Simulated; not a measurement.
# Ni3, a composed functional: a self-consistent calculation at fixed positions

Program: an electronic-structure code (development build), plane waves with its own PAW datasets. The cell is a slab in vacuum. It was generated, and needn't be a real material.

## Input

Lengths are in Å, energies in eV and positions fractional. Keys for the starting density, mixing and convergence are left out.

```yaml
crystal:
  lattice:
    - [2.404483, 0.0, 0.0]
    - [1.209963, -2.058936, 0.0]
    - [0.0, 0.0, 20.78865243]
  atoms:
    - { symbol: Ni, position: [0.156939, 0.169451, 0.40887691] }
    - { symbol: Ni, position: [0.472083, 0.500504, 0.49786862] }
    - { symbol: Ni, position: [0.839278, 0.834761, 0.59112309] }
kpoints:
  mp_grid: { grid: [8, 9, 1], shift: [0.5, 0.5, 0.0] }
magnetization:
  spin_polarized: false
scf:
  occupations: { method: fermi_dirac, width: 0.0229 }
  lower_state_search: "off"
hamiltonian:
  pseudopotentials: { kind: paw }
  xc: { exchange: r2scan, correlation: pbesol }
efield:
  axis: 3
  dipole_correction: true
  amplitude: -0.169
basis:
  ecutwfc: 500
```

## Result

- Free energy: -17547.2526 eV per cell, -5849.0842 eV per atom (its zero depends on the PAW datasets)
- Energy extrapolated to zero smearing: -17547.2420 eV per cell
- Valence electrons: 54
- k-points at the start of the run: 36
- Spin: not polarised

Electrons near each atom are the smooth valence density's integral over a sphere (radii in Å: Ni 1.38). The spheres may overlap, only waves up to 11 Å⁻¹ are summed, and the values aren't ionic charges.

| Atom | Electrons |
|---|---|
| Ni 1 | 17.98 |
| Ni 2 | 18.32 |
| Ni 3 | 17.91 |

Long-wave Fourier components of the smooth valence density, as its integral over the cell times exp(-iG·r), in electrons:

| h k l | d, Å | Re | Im |
|---|---|---|---|
| 0 0 1 | 20.789 | -47.9 | -0.23 |
| 0 0 2 | 10.394 | 32.0 | 0.46 |
| 0 0 3 | 6.930 | -12.0 | -0.68 |
| 0 0 4 | 5.197 | -5.13 | 0.88 |
| 0 0 5 | 4.158 | 14.2 | -1.04 |
| 0 0 6 | 3.465 | -13.3 | 1.17 |
| 0 0 7 | 2.970 | 4.19 | -1.27 |
| 0 0 8 | 2.599 | 9.08 | 1.35 |
| 0 0 9 | 2.310 | -21.5 | -1.41 |
| 1 1 0 | 2.080 | 0.70 | 1.87 |
| 0 0 10 | 2.079 | 29.1 | 1.44 |
| 1 0 0 | 2.073 | 1.07 | -1.75 |
| 1 1 1 | 2.070 | -12.6 | -1.98 |
| 1 1 -1 | 2.070 | 8.04 | -1.73 |

This state isn't known to be the ground state.
